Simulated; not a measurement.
# SmB2Ir3, r2SCAN: a self-consistent calculation at fixed positions

Program: an electronic-structure code (development build), plane waves with its own PAW datasets. The cell is a known structure type with other elements put in, at an estimated volume. It was generated, and needn't be a real material.

## Input

Lengths are in Å, energies in eV and positions fractional. Keys for the starting density, mixing and convergence are left out.

```yaml
crystal:
  lattice:
    - [5.68053549, 0.0, 0.0]
    - [-2.84026774, 4.91948962, 0.0]
    - [0.0, 0.0, 3.06088618]
  atoms:
    - { symbol: Sm, position: [0.0, 0.0, 0.0], spin: 5.0 }
    - { symbol: B, position: [0.3333, 0.6667, 0.0] }
    - { symbol: B, position: [0.6666, 0.3333, 0.0] }
    - { symbol: Ir, position: [0.5, 0.0, 0.5], spin: 1.0 }
    - { symbol: Ir, position: [0.5, 0.5, 0.5], spin: 1.0 }
    - { symbol: Ir, position: [0.0, 0.5, 0.5], spin: 1.0 }
kpoints:
  mp_grid: { grid: [4, 4, 6], shift: [0.0, 0.0, 0.0] }
magnetization:
  spin_polarized: true
scf:
  occupations: { method: fermi_dirac, width: 0.1283 }
hamiltonian:
  pseudopotentials: { kind: paw }
  xc: r2scan
basis:
  ecutwfc: 500
```

## Result

- Free energy: -44421.4926 eV per cell, -7403.5821 eV per atom (its zero depends on the PAW datasets)
- Energy extrapolated to zero smearing: -44421.3848 eV per cell
- Valence electrons: 73
- k-points at the start of the run: 28
- Spin: collinear
- Total spin moment of the cell: about 5.5 μB

Electrons near each atom are the smooth valence density's integral over a sphere (radii in Å: Sm 1.40, B 1.15, Ir 1.40). The spheres may overlap, only waves up to 11 Å⁻¹ are summed, and the values aren't ionic charges. The spin moments are the program's own, from other spheres that don't overlap.

| Atom | Electrons | Spin moment, μB |
|---|---|---|
| Sm 1 | 13.77 | 5.51 |
| B 2 | 3.05 | -0.01 |
| B 3 | 3.05 | -0.01 |
| Ir 4 | 16.20 | -0.04 |
| Ir 5 | 16.20 | -0.04 |
| Ir 6 | 16.20 | -0.04 |

Long-wave Fourier components of the smooth valence density, as its integral over the cell times exp(-iG·r), in electrons:

| h k l | d, Å | Re | Im |
|---|---|---|---|
| 0 1 0 | 4.920 | -3.68 | 0.00 |
| 1 0 0 | 4.920 | -3.68 | 0.00 |
| 1 -1 0 | 4.920 | -3.68 | 0.00 |
| 0 0 1 | 3.061 | -18.8 | 0.00 |
| 1 1 0 | 2.840 | 1.03 | 0.00 |
| 1 -2 0 | 2.840 | 1.03 | 0.00 |
| 2 -1 0 | 2.840 | 1.04 | 0.00 |
| 0 1 1 | 2.599 | 14.9 | 0.00 |
| 0 1 -1 | 2.599 | 14.9 | 0.00 |
| 1 0 1 | 2.599 | 14.9 | 0.00 |
| 1 0 -1 | 2.599 | 14.9 | 0.00 |
| 1 -1 1 | 2.599 | 14.9 | 0.00 |
| 1 -1 -1 | 2.599 | 14.9 | 0.00 |
| 0 2 0 | 2.460 | 29.6 | 0.00 |

This state isn't known to be the ground state. An open f shell has many self-consistent states, and a run often ends in a higher one.
